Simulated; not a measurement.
# FeF6Rb2Na, PBE: a self-consistent calculation at fixed positions

Program: an electronic-structure code (development build), plane waves with its own PAW datasets. The cell is strained, with displaced atoms. It was generated, and needn't be a real material.

## Input

Lengths are in Å, energies in eV and positions fractional. Keys for the starting density, mixing and convergence are left out.

```yaml
crystal:
  lattice:
    - [0.015664, 4.2008, 4.242268]
    - [4.183325, 0.018709, 4.239223]
    - [4.223043, 4.237474, -0.021009]
  atoms:
    - { symbol: Fe, position: [0.995523, 0.998317, 0.008439] }
    - { symbol: F, position: [0.789689, 0.215531, 0.234936] }
    - { symbol: F, position: [0.225276, 0.77909, 0.23977] }
    - { symbol: F, position: [0.208264, 0.784395, 0.769305] }
    - { symbol: F, position: [0.784589, 0.220424, 0.772219] }
    - { symbol: F, position: [0.227058, 0.231569, 0.754675] }
    - { symbol: F, position: [0.79115, 0.769165, 0.217711] }
    - { symbol: Rb, position: [0.262796, 0.248107, 0.248788] }
    - { symbol: Rb, position: [0.748035, 0.74493, 0.76977] }
    - { symbol: Na, position: [0.505733, 0.527972, 0.485714] }
kpoints:
  mp_grid: { grid: [4, 4, 4], shift: [0.0, 0.5, 0.5] }
magnetization:
  spin_polarized: false
scf:
  occupations: { method: fermi_dirac }
  lower_state_search: "off"
hamiltonian:
  pseudopotentials: { kind: paw }
  xc: pbe
basis:
  ecutwfc: 420
```

## Result

- Free energy: -17359.9758 eV per cell, -1735.9976 eV per atom (its zero depends on the PAW datasets)
- Energy extrapolated to zero smearing: -17359.8423 eV per cell
- Valence electrons: 85
- k-points at the start of the run: 32
- Spin: not polarised

Electrons near each atom are the smooth valence density's integral over a sphere (radii in Å: Fe 1.40, F 0.96, Rb 1.40, Na 1.40). The spheres may overlap, only waves up to 11 Å⁻¹ are summed, and the values aren't ionic charges.

| Atom | Electrons |
|---|---|
| Fe 1 | 16.68 |
| F 2 | 6.71 |
| F 3 | 6.70 |
| F 4 | 6.71 |
| F 5 | 6.71 |
| F 6 | 6.68 |
| F 7 | 6.73 |
| Rb 8 | 7.47 |
| Rb 9 | 7.47 |
| Na 10 | 8.39 |

Long-wave Fourier components of the smooth valence density, as its integral over the cell times exp(-iG·r), in electrons:

| h k l | d, Å | Re | Im |
|---|---|---|---|
| 0 0 1 | 4.909 | 11.0 | -1.36 |
| 1 1 1 | 4.877 | 10.7 | 0.69 |
| 1 0 0 | 4.852 | 13.5 | 0.42 |
| 0 1 0 | 4.847 | 12.5 | 1.47 |
| 1 1 0 | 4.251 | 21.8 | -0.49 |
| 1 0 1 | 4.210 | 21.7 | 2.27 |
| 0 1 1 | 4.195 | 21.8 | -0.01 |
| 0 1 -1 | 2.998 | 15.6 | 0.32 |
| 1 0 -1 | 2.994 | 16.4 | 1.66 |
| 1 1 2 | 2.991 | 15.4 | 0.56 |
| 2 1 1 | 2.985 | 16.2 | -0.41 |
| 1 2 1 | 2.978 | 15.8 | -3.31 |
| 1 -1 0 | 2.952 | 16.8 | 0.34 |
| 1 1 -1 | 2.568 | 1.73 | 3.41 |

This state isn't known to be the ground state.
